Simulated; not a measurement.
# TiO3Er, HSE06: a self-consistent calculation at fixed positions

Program: an electronic-structure code (development build), plane waves with its own PAW datasets. The cell is a known structure type with other elements put in, at an estimated volume. It was generated, and needn't be a real material.

## Input

Lengths are in Å, energies in eV and positions fractional. Keys for the starting density, mixing and convergence are left out.

```yaml
crystal:
  lattice:
    - [3.894832, 0.0, 0.0]
    - [0.0, 3.894832, 0.0]
    - [0.0, 0.0, 3.894832]
  atoms:
    - { symbol: Ti, position: [0.5, 0.5, 0.5], spin: 0.7 }
    - { symbol: O, position: [0.5, 0.5, 0.0] }
    - { symbol: O, position: [0.0, 0.5, 0.5] }
    - { symbol: O, position: [0.5, 0.0, 0.5] }
    - { symbol: Er, position: [0.0, 0.0, 0.0], spin: -2.1 }
  symmetry: { detect: false, time_reversal: true }
kpoints:
  mp_grid: { grid: [3, 3, 3], shift: [0, 0, 0] }
magnetization:
  spin_polarized: true
scf:
  occupations: { method: fermi_dirac, width: 0.0456 }
hamiltonian:
  pseudopotentials: { kind: paw }
  xc: hse06
basis:
  ecutwfc: 420
```

## Result

The hybrid ran on the mesh above. Its free energy and density were then corrected to a 5×5×5 mesh, by adding the change that a PBE run showed between the two meshes.

- Free energy: -16295.7059 eV per cell, -3259.1412 eV per atom (its zero depends on the PAW datasets)
- Valence electrons: 52
- k-points at the start of the run: 14
- Spin: collinear
- Total spin moment of the cell: about -2.4 μB

Electrons near each atom are the smooth valence density's integral over a sphere (radii in Å: Ti 1.40, O 0.95, Er 1.40). The spheres may overlap, only waves up to 11 Å⁻¹ are summed, and the values aren't ionic charges. The spin moments are the program's own, from other spheres that don't overlap.

| Atom | Electrons | Spin moment, μB |
|---|---|---|
| Ti 1 | 12.16 | -0.09 |
| O 2 | 5.78 | 0.01 |
| O 3 | 5.78 | 0.01 |
| O 4 | 5.78 | 0.01 |
| Er 5 | 19.71 | -2.54 |

Long-wave Fourier components of the smooth valence density, as the integral over the cell of the density times exp(-iG·r), in electrons:

| h k l | d, Å | Re | Im |
|---|---|---|---|
| 0 0 1 | 3.895 | 2.93 | 0.00 |
| 0 1 0 | 3.895 | 2.93 | 0.00 |
| 1 0 0 | 3.895 | 2.93 | 0.00 |
| 0 1 1 | 2.754 | 16.1 | 0.00 |
| 0 1 -1 | 2.754 | 16.1 | 0.00 |
| 1 0 1 | 2.754 | 16.1 | 0.00 |
| 1 0 -1 | 2.754 | 16.1 | 0.00 |
| 1 1 0 | 2.754 | 16.1 | 0.00 |
| 1 -1 0 | 2.754 | 16.1 | 0.00 |
| 1 1 1 | 2.249 | 16.8 | 0.00 |
| 1 1 -1 | 2.249 | 16.8 | 0.00 |
| 1 -1 1 | 2.249 | 16.8 | 0.00 |
| 1 -1 -1 | 2.249 | 16.8 | 0.00 |
| 0 0 2 | 1.947 | 23.3 | 0.00 |

This state isn't known to be the ground state. The atoms' spin moments are those before the correction to the finer mesh. A hybrid can settle in a wrong state on a partly filled d or f shell, so these values are doubtful.
